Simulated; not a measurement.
# Gd2Ni4B4, PBE: a self-consistent calculation at fixed positions

Program: an electronic-structure code (development build), plane waves with its own PAW datasets. The cell is disordered. It was generated, and needn't be a real material.

## Input

Lengths are in Å, energies in eV and positions fractional. Keys for the starting density, mixing and convergence are left out.

```yaml
crystal:
  lattice:
    - [4.728295, -0.412605, -0.604548]
    - [-0.228498, 4.906682, -0.521124]
    - [0.250381, 0.7921, 5.436547]
  atoms:
    - { symbol: Gd, position: [0.486021, 0.352903, 0.26585] }
    - { symbol: Gd, position: [0.080743, 0.799481, 0.883041] }
    - { symbol: Ni, position: [0.21734, 0.322501, 0.718302] }
    - { symbol: Ni, position: [0.048618, 0.62329, 0.364812] }
    - { symbol: Ni, position: [0.707673, 0.37537, 0.727442] }
    - { symbol: Ni, position: [0.956158, 0.259113, 0.075488] }
    - { symbol: B, position: [0.612626, 0.850659, 0.217248] }
    - { symbol: B, position: [0.983344, 0.114174, 0.436602] }
    - { symbol: B, position: [0.562561, 0.046134, 0.934671] }
    - { symbol: B, position: [0.567945, 0.678639, 0.91177] }
kpoints:
  mp_grid: { grid: [4, 4, 4], shift: [0.0, 0.0, 0.5] }
magnetization:
  spin_polarized: false
scf:
  occupations: { method: fermi_dirac }
  lower_state_search: "off"
hamiltonian:
  pseudopotentials: { kind: paw }
  xc: pbe
basis:
  ecutwfc: 420
```

## Result

- Free energy: -42631.2967 eV per cell, -4263.1297 eV per atom (its zero depends on the PAW datasets)
- Energy extrapolated to zero smearing: -42630.5373 eV per cell
- Valence electrons: 120
- k-points at the start of the run: 32
- Spin: not polarised

Electrons near each atom are the smooth valence density's integral over a sphere (radii in Å: Gd 1.40, Ni 1.38, B 1.15). The spheres may overlap, only waves up to 11 Å⁻¹ are summed, and the values aren't ionic charges.

| Atom | Electrons |
|---|---|
| Gd 1 | 16.21 |
| Gd 2 | 16.15 |
| Ni 3 | 17.97 |
| Ni 4 | 17.55 |
| Ni 5 | 18.09 |
| Ni 6 | 18.19 |
| B 7 | 2.71 |
| B 8 | 2.51 |
| B 9 | 3.05 |
| B 10 | 2.96 |

Long-wave Fourier components of the smooth valence density, as its integral over the cell times exp(-iG·r), in electrons:

| h k l | d, Å | Re | Im |
|---|---|---|---|
| 0 0 1 | 5.474 | 10.3 | 6.62 |
| 0 1 0 | 4.903 | -30.9 | -26.6 |
| 1 0 0 | 4.732 | 24.2 | -5.40 |
| 1 0 -1 | 3.748 | 5.68 | 3.82 |
| 0 1 1 | 3.701 | 19.5 | -3.74 |
| 1 -1 0 | 3.620 | -6.95 | -13.1 |
| 0 1 -1 | 3.606 | 5.14 | -4.29 |
| 1 0 1 | 3.433 | 9.44 | 4.43 |
| 1 1 0 | 3.225 | 7.52 | 10.3 |
| 1 -1 -1 | 3.148 | -5.89 | 2.76 |
| 1 -1 1 | 2.905 | 4.49 | 15.0 |
| 1 1 -1 | 2.833 | 0.70 | -16.5 |
| 0 0 2 | 2.737 | -25.9 | 7.40 |
| 1 1 1 | 2.727 | 19.9 | -12.1 |

This state isn't known to be the ground state.
